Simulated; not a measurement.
# Sr3V2O7, RPBE: a self-consistent calculation at fixed positions

Program: an electronic-structure code (development build), plane waves with its own PAW datasets. The cell is a slab in vacuum. It was generated, and needn't be a real material.

## Input

Lengths are in Å, energies in eV and positions fractional. Keys for the starting density, mixing and convergence are left out.

```yaml
crystal:
  lattice:
    - [10.533252, 0.0, 0.0]
    - [0.716347, -3.809671, 0.0]
    - [0.0, 0.0, 17.969903]
  atoms:
    - { symbol: Sr, position: [0.00603, 0.515481, 0.002248] }
    - { symbol: Sr, position: [0.429457, 0.275554, 0.18659] }
    - { symbol: Sr, position: [0.658642, 0.69779, 0.040343] }
    - { symbol: V, position: [0.841263, 0.058029, 0.136214] }
    - { symbol: V, position: [0.226032, 0.887157, 0.095984] }
    - { symbol: O, position: [0.033119, 0.016167, 0.104478] }
    - { symbol: O, position: [0.668545, 0.208675, 0.148715] }
    - { symbol: O, position: [0.41232, 0.834175, 0.065504] }
    - { symbol: O, position: [0.810582, 0.080774, 0.028822] }
    - { symbol: O, position: [0.872493, 0.578476, 0.135139] }
    - { symbol: O, position: [0.265042, 0.869037, 0.202079] }
    - { symbol: O, position: [0.214995, 0.365348, 0.092608] }
kpoints:
  mp_grid: { grid: [2, 5, 1], shift: [0.5, 0.5, 0.0] }
magnetization:
  spin_polarized: false
scf:
  occupations: { method: fermi_dirac }
  lower_state_search: "off"
hamiltonian:
  pseudopotentials: { kind: paw }
  xc: rpbe
basis:
  ecutwfc: 420
```

## Result

- Free energy: -20479.3564 eV per cell, -1706.6130 eV per atom (its zero depends on the PAW datasets)
- Energy extrapolated to zero smearing: -20479.2234 eV per cell
- Valence electrons: 98
- k-points at the start of the run: 5
- Spin: not polarised

Electrons near each atom are the smooth valence density's integral over a sphere (radii in Å: Sr 1.40, V 1.40, O 0.95). The spheres may overlap, only waves up to 11 Å⁻¹ are summed, and the values aren't ionic charges.

| Atom | Electrons |
|---|---|
| Sr 1 | 7.99 |
| Sr 2 | 8.01 |
| Sr 3 | 8.07 |
| V 4 | 13.04 |
| V 5 | 12.79 |
| O 6 | 5.61 |
| O 7 | 5.65 |
| O 8 | 5.54 |
| O 9 | 5.64 |
| O 10 | 5.65 |
| O 11 | 5.54 |
| O 12 | 5.66 |

Long-wave Fourier components of the smooth valence density, as its integral over the cell times exp(-iG·r), in electrons:

| h k l | d, Å | Re | Im |
|---|---|---|---|
| 0 0 1 | 17.970 | 72.1 | -53.9 |
| 1 0 0 | 10.352 | 9.55 | 0.30 |
| 0 0 2 | 8.985 | 19.0 | -66.9 |
| 1 0 1 | 8.970 | 7.56 | 2.49 |
| 1 0 -1 | 8.970 | 14.1 | 3.58 |
| 1 0 2 | 6.785 | 9.16 | 0.73 |
| 1 0 -2 | 6.785 | 11.5 | 11.2 |
| 0 0 3 | 5.990 | -17.0 | -40.9 |
| 1 0 3 | 5.185 | 3.86 | -5.61 |
| 1 0 -3 | 5.185 | 2.00 | 12.3 |
| 2 0 0 | 5.176 | -16.1 | 11.2 |
| 2 0 1 | 4.974 | -0.41 | 17.8 |
| 2 0 -1 | 4.974 | -20.5 | -7.63 |
| 0 0 4 | 4.492 | -19.8 | -9.65 |

This state isn't known to be the ground state.
